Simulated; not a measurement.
# OsAl, PBE: a self-consistent calculation at fixed positions

Program: an electronic-structure code (development build), plane waves with its own PAW datasets. The cell is a known structure type with other elements put in, then strained and with its atoms displaced. It was generated, and needn't be a real material.

## Input

Lengths are in Å, energies in eV and positions fractional. Keys for the starting density, mixing and convergence are left out.

```yaml
crystal:
  lattice:
    - [3.017538, 0.199756, 0.055151]
    - [0.199756, 2.800098, 0.111112]
    - [0.055151, 0.111112, 3.051422]
  atoms:
    - { symbol: Os, position: [0.453722, 0.468346, 0.496305] }
    - { symbol: Al, position: [0.974549, 0.96367, 0.10742] }
kpoints:
  mp_grid: { grid: [6, 6, 6], shift: [0.5, 0.0, 0.0] }
magnetization:
  spin_polarized: false
scf:
  occupations: { method: fermi_dirac }
  lower_state_search: "off"
hamiltonian:
  pseudopotentials: { kind: paw }
  xc: pbe
basis:
  ecutwfc: 420
```

## Result

- Free energy: -11921.5106 eV per cell, -5960.7553 eV per atom (its zero depends on the PAW datasets)
- Energy extrapolated to zero smearing: -11921.4914 eV per cell
- Valence electrons: 19
- k-points at the start of the run: 108
- Spin: not polarised

Electrons near each atom are the smooth valence density's integral over a sphere (radii in Å: Os 1.40, Al 1.40). The spheres may overlap, only waves up to 11 Å⁻¹ are summed, and the values aren't ionic charges.

| Atom | Electrons |
|---|---|
| Os 1 | 15.35 |
| Al 2 | 3.38 |

Long-wave Fourier components of the smooth valence density, as its integral over the cell times exp(-iG·r), in electrons:

| h k l | d, Å | Re | Im |
|---|---|---|---|
| 0 0 1 | 3.044 | -8.84 | -0.69 |
| 1 0 0 | 2.995 | -8.21 | -2.55 |
| 0 1 0 | 2.775 | -7.83 | -1.54 |
| 1 1 0 | 2.188 | 5.28 | 2.81 |
| 1 0 1 | 2.166 | 5.52 | 1.81 |
| 0 1 1 | 2.129 | 5.48 | 1.26 |
| 1 0 -1 | 2.105 | 5.31 | 1.43 |
| 0 1 -1 | 1.981 | 4.74 | 0.76 |
| 1 -1 0 | 1.911 | 4.37 | 0.42 |
| 1 1 1 | 1.846 | -3.97 | -2.15 |
| 1 1 -1 | 1.714 | -3.41 | -1.80 |
| 1 -1 -1 | 1.642 | -3.45 | -0.37 |
| 1 -1 1 | 1.596 | -3.16 | -0.18 |
| 0 0 2 | 1.522 | 2.58 | 0.26 |

This state isn't known to be the ground state.
